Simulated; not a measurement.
# DyAg2In, r2SCAN: a self-consistent calculation at fixed positions

Program: an electronic-structure code (development build), plane waves with its own PAW datasets. The cell is strained, with displaced atoms. It was generated, and needn't be a real material.

## Input

Lengths are in Å, energies in eV and positions fractional. Keys for the starting density, mixing and convergence are left out.

```yaml
crystal:
  lattice:
    - [-0.087326, 3.564075, 3.634066]
    - [3.356788, 0.045761, 3.500979]
    - [3.502369, 3.576569, -0.09982]
  atoms:
    - { symbol: Dy, position: [0.968763, 0.037631, 0.000774], spin: 5.0 }
    - { symbol: Ag, position: [0.246213, 0.249359, 0.253313] }
    - { symbol: Ag, position: [0.758588, 0.730793, 0.74537] }
    - { symbol: In, position: [0.493882, 0.508436, 0.496424] }
kpoints:
  mp_grid: { grid: [4, 5, 4], shift: [0.5, 0.5, 0.0] }
magnetization:
  spin_polarized: true
scf:
  occupations: { method: cold, width: 0.1708 }
hamiltonian:
  pseudopotentials: { kind: paw }
  xc: r2scan
basis:
  ecutwfc: 500
```

## Result

- Free energy: -31439.2257 eV per cell, -7859.8064 eV per atom (its zero depends on the PAW datasets)
- Energy extrapolated to zero smearing: -31439.2192 eV per cell
- Valence electrons: 71
- k-points at the start of the run: 40
- Spin: collinear
- Total spin moment of the cell: about 4.8 μB

Electrons near each atom are the smooth valence density's integral over a sphere (radii in Å: Dy 1.40, Ag 1.40, In 1.40). The spheres may overlap, only waves up to 11 Å⁻¹ are summed, and the values aren't ionic charges. The spin moments are the program's own, from other spheres that don't overlap.

| Atom | Electrons | Spin moment, μB |
|---|---|---|
| Dy 1 | 17.76 | 4.71 |
| Ag 2 | 18.11 | 0.00 |
| Ag 3 | 18.12 | 0.00 |
| In 4 | 11.44 | -0.01 |

Long-wave Fourier components of the smooth valence density, as its integral over the cell times exp(-iG·r), in electrons:

| h k l | d, Å | Re | Im |
|---|---|---|---|
| 0 0 1 | 4.192 | 4.86 | -0.30 |
| 1 0 0 | 4.170 | 6.50 | 2.59 |
| 1 1 1 | 4.037 | 6.85 | -0.68 |
| 0 1 0 | 3.967 | 3.36 | -3.11 |
| 1 1 0 | 3.611 | -5.53 | -2.05 |
| 1 0 1 | 3.547 | -5.83 | 3.51 |
| 0 1 1 | 3.467 | -5.79 | -5.42 |
| 1 0 -1 | 2.588 | 39.8 | 1.90 |
| 2 1 1 | 2.543 | 39.3 | 2.75 |
| 0 1 -1 | 2.518 | 38.7 | -1.70 |
| 1 1 2 | 2.501 | 38.7 | 0.85 |
| 1 -1 0 | 2.459 | 37.0 | 3.39 |
| 1 2 1 | 2.423 | 36.9 | -0.82 |
| 2 1 0 | 2.210 | 3.80 | 1.36 |

This state isn't known to be the ground state. An open f shell has many self-consistent states, and a run often ends in a higher one.
